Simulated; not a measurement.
# Bi3Sc2, PBE0: a self-consistent calculation at fixed positions

Program: an electronic-structure code (development build), plane waves with its own PAW datasets. The cell is a known structure type with other elements put in, then strained and with its atoms displaced. It was generated, and needn't be a real material.

## Input

Lengths are in Å, energies in eV and positions fractional. Keys for the starting density, mixing and convergence are left out.

```yaml
crystal:
  lattice:
    - [-2.260371, 3.762426, 4.759995]
    - [4.562732, 0.015588, 0.007794]
    - [2.286215, 3.723988, -4.716755]
  atoms:
    - { symbol: Bi, position: [0.999734, 0.00734, 0.99877] }
    - { symbol: Bi, position: [0.711348, 0.507685, 0.660454] }
    - { symbol: Bi, position: [0.310525, 0.504494, 0.305251] }
    - { symbol: Sc, position: [0.757465, 0.216202, 0.260725] }
    - { symbol: Sc, position: [0.273538, 0.83204, 0.718696] }
kpoints:
  mp_grid: { grid: [2, 3, 2], shift: [0, 0, 0] }
magnetization:
  spin_polarized: false
scf:
  occupations: { method: gaussian, width: 0.0198 }
hamiltonian:
  pseudopotentials: { kind: paw }
  xc: pbe0
basis:
  ecutwfc: 420
```

## Result

The hybrid ran on the mesh above. Its free energy and density were then corrected to a 3×5×3 mesh, by adding the change that a PBE run showed between the two meshes.

- Free energy: -41463.8907 eV per cell, -8292.7781 eV per atom (its zero depends on the PAW datasets)
- Valence electrons: 67
- k-points at the start of the run: 8
- Spin: not polarised

Electrons near each atom are the smooth valence density's integral over a sphere (radii in Å: Bi 1.40, Sc 1.40). The spheres may overlap, only waves up to 11 Å⁻¹ are summed, and the values aren't ionic charges.

| Atom | Electrons |
|---|---|
| Bi 1 | 12.83 |
| Bi 2 | 12.91 |
| Bi 3 | 12.91 |
| Sc 4 | 9.14 |
| Sc 5 | 9.12 |

Long-wave Fourier components of the smooth valence density, as its integral over the cell times exp(-iG·r), in electrons:

| h k l | d, Å | Re | Im |
|---|---|---|---|
| 1 0 0 | 5.909 | 3.95 | 0.65 |
| 0 0 1 | 5.844 | -0.83 | -1.24 |
| 1 0 -1 | 4.742 | 17.3 | -1.35 |
| 0 1 0 | 4.117 | -4.91 | -0.54 |
| 1 -1 -1 | 4.106 | -12.8 | 3.27 |
| 0 1 1 | 3.908 | 4.17 | 1.50 |
| 1 -1 0 | 3.884 | 2.18 | -0.49 |
| 1 0 1 | 3.743 | 10.1 | -0.94 |
| 1 1 0 | 3.029 | 23.6 | -3.67 |
| 2 -1 -1 | 3.009 | 22.7 | -1.57 |
| 1 -1 -2 | 3.003 | 28.5 | -2.80 |
| 0 1 -1 | 3.000 | 25.3 | -3.76 |
| 2 0 0 | 2.954 | -16.6 | 4.10 |
| 2 0 -1 | 2.924 | 7.69 | -0.10 |

This state isn't known to be the ground state.
